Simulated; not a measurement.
# Si4Fe2Mo, PBE0: a self-consistent calculation at fixed positions

Program: an electronic-structure code (development build), plane waves with its own PAW datasets. The cell is a known structure type with other elements put in, then strained and with its atoms displaced. It was generated, and needn't be a real material.

## Input

Lengths are in Å, energies in eV and positions fractional. Keys for the starting density, mixing and convergence are left out.

```yaml
crystal:
  lattice:
    - [-0.011197, -0.009328, 3.334169]
    - [3.581523, 0.004876, -0.011737]
    - [1.806259, 7.364981, -1.692803]
  atoms:
    - { symbol: Si, position: [0.918811, 0.51546, 0.895426] }
    - { symbol: Si, position: [0.099126, 0.475746, 0.121544] }
    - { symbol: Si, position: [0.409183, 0.61777, 0.736158] }
    - { symbol: Si, position: [0.629192, 0.425498, 0.241231] }
    - { symbol: Fe, position: [0.183516, 0.79941, 0.33874] }
    - { symbol: Fe, position: [0.872237, 0.173349, 0.632123] }
    - { symbol: Mo, position: [0.500339, 0.976418, 0.99864] }
kpoints:
  mp_grid: { grid: [3, 3, 2], shift: [0, 0, 0] }
magnetization:
  spin_polarized: false
scf:
  occupations: { method: fermi_dirac }
hamiltonian:
  pseudopotentials: { kind: paw }
  xc: pbe0
basis:
  ecutwfc: 420
```

## Result

The hybrid ran on the mesh above. Its free energy and density were then corrected to a 6×5×3 mesh, by adding the change that a PBE run showed between the two meshes.

- Free energy: -16444.2444 eV per cell, -2349.1778 eV per atom (its zero depends on the PAW datasets)
- Valence electrons: 62
- k-points at the start of the run: 10
- Spin: not polarised

Electrons near each atom are the smooth valence density's integral over a sphere (radii in Å: Si 1.40, Fe 1.40, Mo 1.40). The spheres may overlap, only waves up to 11 Å⁻¹ are summed, and the values aren't ionic charges.

| Atom | Electrons |
|---|---|
| Si 1 | 5.32 |
| Si 2 | 5.79 |
| Si 3 | 4.26 |
| Si 4 | 4.78 |
| Fe 5 | 15.85 |
| Fe 6 | 15.55 |
| Mo 7 | 13.27 |

Long-wave Fourier components of the smooth valence density, as its integral over the cell times exp(-iG·r), in electrons:

| h k l | d, Å | Re | Im |
|---|---|---|---|
| 0 0 1 | 7.358 | -0.70 | -1.85 |
| 0 0 2 | 3.679 | -0.30 | -1.71 |
| 0 1 1 | 3.482 | 16.6 | 3.87 |
| 0 1 0 | 3.478 | 12.4 | 2.45 |
| 1 0 -1 | 3.256 | 0.21 | -1.61 |
| 1 0 0 | 3.248 | 5.06 | -2.22 |
| 0 1 2 | 2.896 | -13.1 | -4.64 |
| 0 1 -1 | 2.889 | -14.9 | 0.78 |
| 1 0 -2 | 2.764 | -24.0 | 7.12 |
| 1 0 1 | 2.750 | -27.3 | 1.66 |
| 0 0 3 | 2.453 | 23.5 | 5.31 |
| 1 -1 -1 | 2.448 | 12.6 | -6.00 |
| 1 1 0 | 2.432 | 13.5 | -2.86 |
| 1 -1 -2 | 2.327 | -17.8 | 6.33 |

This state isn't known to be the ground state.
